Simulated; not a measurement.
# Si4Ni4Sn4, r2SCAN: a self-consistent calculation at fixed positions

Program: an electronic-structure code (development build), plane waves with its own PAW datasets. The cell is a known structure type with other elements put in, then strained and with its atoms displaced. It was generated, and needn't be a real material.

## Input

Lengths are in Å, energies in eV and positions fractional. Keys for the starting density, mixing and convergence are left out.

```yaml
crystal:
  lattice:
    - [6.882068, 0.156061, 0.227171]
    - [0.157613, 6.964799, -0.041647]
    - [0.138583, -0.025156, 4.195366]
  atoms:
    - { symbol: Si, position: [0.463148, 0.191322, 0.743855] }
    - { symbol: Si, position: [0.486179, 0.822774, 0.2656] }
    - { symbol: Si, position: [0.027909, 0.718519, 0.245563] }
    - { symbol: Si, position: [0.991508, 0.298389, 0.769108] }
    - { symbol: Ni, position: [0.686087, 0.571521, 0.790905] }
    - { symbol: Ni, position: [0.302908, 0.404403, 0.275668] }
    - { symbol: Ni, position: [0.804253, 0.088268, 0.243905] }
    - { symbol: Ni, position: [0.197112, 0.91808, 0.694547] }
    - { symbol: Sn, position: [0.864861, 0.873822, 0.742705] }
    - { symbol: Sn, position: [0.184909, 0.08995, 0.242743] }
    - { symbol: Sn, position: [0.671086, 0.4256, 0.247933] }
    - { symbol: Sn, position: [0.266624, 0.616926, 0.762609] }
kpoints:
  mp_grid: { grid: [3, 3, 4], shift: [0.0, 0.5, 0.0] }
magnetization:
  spin_polarized: false
scf:
  occupations: { method: fermi_dirac, width: 0.0694 }
  lower_state_search: "off"
hamiltonian:
  pseudopotentials: { kind: paw }
  xc: r2scan
basis:
  ecutwfc: 500
```

## Result

- Free energy: -50083.4918 eV per cell, -4173.6243 eV per atom (its zero depends on the PAW datasets)
- Energy extrapolated to zero smearing: -50083.4469 eV per cell
- Valence electrons: 144
- k-points at the start of the run: 19
- Spin: not polarised

Electrons near each atom are the smooth valence density's integral over a sphere (radii in Å: Si 1.40, Ni 1.38, Sn 1.40). The spheres may overlap, only waves up to 11 Å⁻¹ are summed, and the values aren't ionic charges.

| Atom | Electrons |
|---|---|
| Si 1 | 2.97 |
| Si 2 | 3.00 |
| Si 3 | 3.34 |
| Si 4 | 3.00 |
| Ni 5 | 17.94 |
| Ni 6 | 17.85 |
| Ni 7 | 17.66 |
| Ni 8 | 18.49 |
| Sn 9 | 12.62 |
| Sn 10 | 12.68 |
| Sn 11 | 12.63 |
| Sn 12 | 12.65 |

Long-wave Fourier components of the smooth valence density, as its integral over the cell times exp(-iG·r), in electrons:

| h k l | d, Å | Re | Im |
|---|---|---|---|
| 0 1 0 | 6.959 | -0.23 | 2.07 |
| 1 0 0 | 6.865 | 4.98 | -5.25 |
| 1 1 0 | 5.003 | 31.6 | -0.14 |
| 1 -1 0 | 4.779 | 29.2 | -9.13 |
| 0 0 1 | 4.188 | -2.28 | -1.27 |
| 1 0 1 | 3.686 | -0.06 | 14.6 |
| 0 1 -1 | 3.611 | 39.2 | 1.34 |
| 0 1 1 | 3.566 | -51.2 | -1.56 |
| 0 2 0 | 3.479 | 33.8 | 1.26 |
| 1 0 -1 | 3.474 | -3.79 | 5.01 |
| 2 0 0 | 3.433 | -59.9 | -4.09 |
| 1 1 1 | 3.274 | 14.9 | -1.19 |
| 1 -1 1 | 3.241 | 24.4 | -1.94 |
| 1 2 0 | 3.163 | 15.3 | 2.88 |

This state isn't known to be the ground state.
